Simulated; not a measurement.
# ZnO4C4H4, PBE: a self-consistent calculation at fixed positions

Program: an electronic-structure code (development build), plane waves with its own PAW datasets. The cell is a slab in vacuum. It was generated, and needn't be a real material.

## Input

Lengths are in Å, energies in eV and positions fractional. Keys for the starting density, mixing and convergence are left out.

```yaml
crystal:
  lattice:
    - [6.234843, 0.0, 0.0]
    - [1.02721, 4.665334, 0.0]
    - [0.0, 0.0, 18.9468936]
  atoms:
    - { symbol: Zn, position: [0.088474, 0.13777, 0.56026739] }
    - { symbol: O, position: [0.881291, 0.989523, 0.60617967] }
    - { symbol: O, position: [0.374818, 0.978954, 0.60303052] }
    - { symbol: C, position: [0.629675, 0.403055, 0.42068366] }
    - { symbol: C, position: [0.474221, 0.653201, 0.46809433] }
    - { symbol: H, position: [0.698741, 0.283067, 0.44990821] }
    - { symbol: H, position: [0.402383, 0.5579, 0.50362477] }
    - { symbol: H, position: [0.513599, 0.318393, 0.39116531] }
    - { symbol: H, position: [0.557174, 0.781993, 0.48849099] }
    - { symbol: C, position: [0.890354, 0.739463, 0.60883469] }
    - { symbol: C, position: [0.263025, 0.841977, 0.43104025] }
    - { symbol: O, position: [0.012642, 0.564601, 0.56469859] }
    - { symbol: O, position: [0.147476, 0.04411, 0.45676547] }
kpoints:
  mp_grid: { grid: [3, 4, 1], shift: [0.0, 0.0, 0.0] }
magnetization:
  spin_polarized: false
scf:
  occupations: { method: fermi_dirac }
hamiltonian:
  pseudopotentials: { kind: paw }
  xc: pbe
basis:
  ecutwfc: 420
efield:
  axis: 3
  dipole_correction: true
```

## Result

- Free energy: -6641.7181 eV per cell, -510.9014 eV per atom (its zero depends on the PAW datasets)
- Energy extrapolated to zero smearing: -6641.5642 eV per cell
- Valence electrons: 56
- k-points at the start of the run: 7
- Spin: not polarised

Electrons near each atom are the smooth valence density's integral over a sphere (radii in Å: Zn 1.40, O 0.95, C 1.06, H 0.66). The spheres may overlap, only waves up to 11 Å⁻¹ are summed, and the values aren't ionic charges.

| Atom | Electrons |
|---|---|
| Zn 1 | 11.88 |
| O 2 | 6.07 |
| O 3 | 5.34 |
| C 4 | 4.41 |
| C 5 | 4.67 |
| H 6 | 1.26 |
| H 7 | 1.01 |
| H 8 | 0.91 |
| H 9 | 1.04 |
| C 10 | 5.32 |
| C 11 | 4.78 |
| O 12 | 5.85 |
| O 13 | 5.99 |

Long-wave Fourier components of the smooth valence density, as its integral over the cell times exp(-iG·r), in electrons:

| h k l | d, Å | Re | Im |
|---|---|---|---|
| 0 0 1 | 18.947 | -49.2 | 9.66 |
| 0 0 2 | 9.473 | 31.6 | -15.0 |
| 0 0 3 | 6.316 | -10.0 | 13.9 |
| 1 0 0 | 6.089 | 11.6 | -9.25 |
| 1 0 1 | 5.797 | -10.3 | 17.8 |
| 1 0 -1 | 5.797 | -10.3 | 0.32 |
| 1 0 2 | 5.122 | 6.65 | -23.4 |
| 1 0 -2 | 5.122 | 7.12 | 6.53 |
| 0 0 4 | 4.737 | -8.06 | -7.60 |
| 0 1 0 | 4.665 | 13.1 | -0.07 |
| 0 1 1 | 4.530 | -11.7 | 7.07 |
| 0 1 -1 | 4.530 | -10.0 | -6.23 |
| 1 0 3 | 4.383 | -1.51 | 24.0 |
| 1 0 -3 | 4.383 | -3.15 | -10.2 |

This state isn't known to be the ground state.
